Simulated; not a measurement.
# Br4Cu4Se4C4, PBE: a self-consistent calculation at fixed positions

Program: an electronic-structure code (development build), plane waves with its own PAW datasets. The cell is a known structure type with other elements put in, then strained and with its atoms displaced. It was generated, and needn't be a real material.

## Input

Lengths are in Å, energies in eV and positions fractional. Keys for the starting density, mixing and convergence are left out.

```yaml
crystal:
  lattice:
    - [9.287755, 0.145971, -0.170604]
    - [0.061702, 4.251991, -0.076275]
    - [-0.1548, -0.16373, 8.640365]
  atoms:
    - { symbol: Br, position: [0.274511, 0.999366, 0.428711] }
    - { symbol: Br, position: [0.735899, 0.006857, 0.549284] }
    - { symbol: Cu, position: [0.106215, 0.000818, 0.203701] }
    - { symbol: Cu, position: [0.408141, 0.945057, 0.215253] }
    - { symbol: Cu, position: [0.596117, 0.019706, 0.788838] }
    - { symbol: Cu, position: [0.920093, 0.962013, 0.778735] }
    - { symbol: Br, position: [0.23984, 0.049878, 0.015578] }
    - { symbol: Br, position: [0.758447, 0.031819, 0.983405] }
    - { symbol: Se, position: [0.98351, 0.464392, 0.737815] }
    - { symbol: Se, position: [0.495067, 0.494354, 0.779123] }
    - { symbol: Se, position: [0.501331, 0.486409, 0.23269] }
    - { symbol: Se, position: [0.988234, 0.454384, 0.192855] }
    - { symbol: C, position: [0.236048, 0.494432, 0.774603] }
    - { symbol: C, position: [0.752431, 0.537543, 0.206736] }
    - { symbol: C, position: [0.020084, 0.465647, 0.485224] }
    - { symbol: C, position: [0.502031, 0.45934, 0.522597] }
kpoints:
  mp_grid: { grid: [2, 4, 2], shift: [0.0, 0.5, 0.0] }
magnetization:
  spin_polarized: false
scf:
  occupations: { method: fermi_dirac }
  lower_state_search: "off"
hamiltonian:
  pseudopotentials: { kind: paw }
  xc: pbe
basis:
  ecutwfc: 420
```

## Result

- Free energy: -60490.3963 eV per cell, -3780.6498 eV per atom (its zero depends on the PAW datasets)
- Energy extrapolated to zero smearing: -60490.2142 eV per cell
- Valence electrons: 184
- k-points at the start of the run: 8
- Spin: not polarised

Electrons near each atom are the smooth valence density's integral over a sphere (radii in Å: Br 1.40, Cu 1.40, Se 1.40, C 1.06). The spheres may overlap, only waves up to 11 Å⁻¹ are summed, and the values aren't ionic charges.

| Atom | Electrons |
|---|---|
| Br 1 | 6.10 |
| Br 2 | 6.02 |
| Cu 3 | 19.00 |
| Cu 4 | 19.03 |
| Cu 5 | 18.87 |
| Cu 6 | 18.80 |
| Br 7 | 6.30 |
| Br 8 | 6.18 |
| Se 9 | 15.13 |
| Se 10 | 15.04 |
| Se 11 | 15.07 |
| Se 12 | 15.01 |
| C 13 | 3.02 |
| C 14 | 3.07 |
| C 15 | 3.02 |
| C 16 | 3.02 |

Long-wave Fourier components of the smooth valence density, as its integral over the cell times exp(-iG·r), in electrons:

| h k l | d, Å | Re | Im |
|---|---|---|---|
| 1 0 0 | 9.280 | -0.55 | -0.10 |
| 0 0 1 | 8.632 | 20.4 | 0.60 |
| 1 0 -1 | 6.435 | 38.5 | -3.60 |
| 1 0 1 | 6.212 | -34.7 | 2.30 |
| 2 0 0 | 4.640 | 59.4 | 1.99 |
| 0 0 2 | 4.316 | -90.1 | -11.0 |
| 0 1 0 | 4.248 | 19.4 | -3.90 |
| 2 0 -1 | 4.149 | 5.17 | -6.85 |
| 2 0 1 | 4.028 | 5.20 | 3.33 |
| 1 0 -2 | 3.968 | 10.9 | 13.3 |
| 1 1 0 | 3.906 | 2.22 | -7.33 |
| 0 1 -1 | 3.867 | 8.97 | 0.57 |
| 1 0 2 | 3.861 | -7.00 | -13.2 |
| 1 -1 0 | 3.821 | -1.13 | 1.50 |

This state isn't known to be the ground state.
